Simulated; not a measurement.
# Si2Cu4Sb2Se8, PBE +U: a self-consistent calculation at fixed positions

Program: an electronic-structure code (development build), plane waves with its own PAW datasets. The cell is a known structure type with other elements put in, at an estimated volume. It was generated, and needn't be a real material.

## Input

Lengths are in Å, energies in eV and positions fractional. Keys for the starting density, mixing and convergence are left out.

```yaml
crystal:
  lattice:
    - [8.242459, 0.0, 0.0]
    - [0.0, 7.044385, 0.0]
    - [0.0, 0.0, 6.74383]
  atoms:
    - { symbol: Si, position: [0.0, 0.3233, 0.0018] }
    - { symbol: Si, position: [0.5, 0.6767, 0.5018] }
    - { symbol: Cu, position: [0.25326, 0.17867, 0.4933] }
    - { symbol: Cu, position: [0.24674, 0.82133, 0.9933] }
    - { symbol: Cu, position: [0.74674, 0.17867, 0.4933] }
    - { symbol: Cu, position: [0.75326, 0.82133, 0.9933] }
    - { symbol: Sb, position: [0.0, 0.6538, 0.505] }
    - { symbol: Sb, position: [0.5, 0.3462, 0.005] }
    - { symbol: Se, position: [0.23096, 0.16073, 0.12308] }
    - { symbol: Se, position: [0.26904, 0.83927, 0.62308] }
    - { symbol: Se, position: [0.76904, 0.16073, 0.12308] }
    - { symbol: Se, position: [0.73096, 0.83927, 0.62308] }
    - { symbol: Se, position: [0.0, 0.30609, 0.65144] }
    - { symbol: Se, position: [0.5, 0.69391, 0.15144] }
    - { symbol: Se, position: [0.0, 0.64227, 0.1092] }
    - { symbol: Se, position: [0.5, 0.35773, 0.6092] }
kpoints:
  mp_grid: { grid: [3, 3, 3], shift: [0.0, 0.0, 0.0] }
magnetization:
  spin_polarized: false
scf:
  occupations: { method: cold, width: 0.0383 }
  lower_state_search: "off"
hamiltonian:
  pseudopotentials: { kind: paw }
  xc: pbe
  hubbard:
    projectors: all-electron-ortho-atomic
    sites: [{ species: Cu, l: d, u_eff: 5.68 }]
basis:
  ecutwfc: 420
```

## Result

- Free energy: -84493.3908 eV per cell, -5280.8369 eV per atom (its zero depends on the PAW datasets)
- Energy extrapolated to zero smearing: -84493.3909 eV per cell
- Valence electrons: 242
- k-points at the start of the run: 8
- Spin: not polarised

Electrons near each atom are the smooth valence density's integral over a sphere (radii in Å: Si 1.40, Cu 1.40, Sb 1.40, Se 1.40). The spheres may overlap, only waves up to 11 Å⁻¹ are summed, and the values aren't ionic charges.

| Atom | Electrons |
|---|---|
| Si 1 | 3.42 |
| Si 2 | 3.42 |
| Cu 3 | 18.45 |
| Cu 4 | 18.45 |
| Cu 5 | 18.45 |
| Cu 6 | 18.45 |
| Sb 7 | 13.04 |
| Sb 8 | 13.04 |
| Se 9 | 15.12 |
| Se 10 | 15.12 |
| Se 11 | 15.12 |
| Se 12 | 15.12 |
| Se 13 | 15.15 |
| Se 14 | 15.15 |
| Se 15 | 15.12 |
| Se 16 | 15.12 |

Eigenvalues of the Hubbard occupation matrices (for one spin):

- Cu 3 3d: 0.99 0.99 0.99 0.99 0.99
- Cu 4 3d: 0.99 0.99 0.99 0.99 0.99
- Cu 5 3d: 0.99 0.99 0.99 0.99 0.99
- Cu 6 3d: 0.99 0.99 0.99 0.99 0.99

Long-wave Fourier components of the smooth valence density, as its integral over the cell times exp(-iG·r), in electrons:

| h k l | d, Å | Re | Im |
|---|---|---|---|
| 0 1 0 | 7.044 | 16.1 | 0.00 |
| 1 1 0 | 5.355 | 0.00 | 6.72 |
| 1 -1 0 | 5.355 | 0.00 | -6.72 |
| 1 0 1 | 5.219 | -7.68 | 1.15 |
| 1 0 -1 | 5.219 | -7.68 | -1.15 |
| 0 1 1 | 4.871 | -1.24 | 35.9 |
| 0 1 -1 | 4.871 | 1.24 | 35.9 |
| 1 1 1 | 4.194 | 6.35 | 0.36 |
| 1 1 -1 | 4.194 | 6.35 | -0.36 |
| 1 -1 1 | 4.194 | 6.35 | 0.36 |
| 1 -1 -1 | 4.194 | 6.35 | -0.36 |
| 2 0 0 | 4.121 | -38.3 | 0.00 |
| 2 1 0 | 3.557 | -87.7 | 0.00 |
| 2 -1 0 | 3.557 | -87.7 | 0.00 |

This state isn't known to be the ground state.
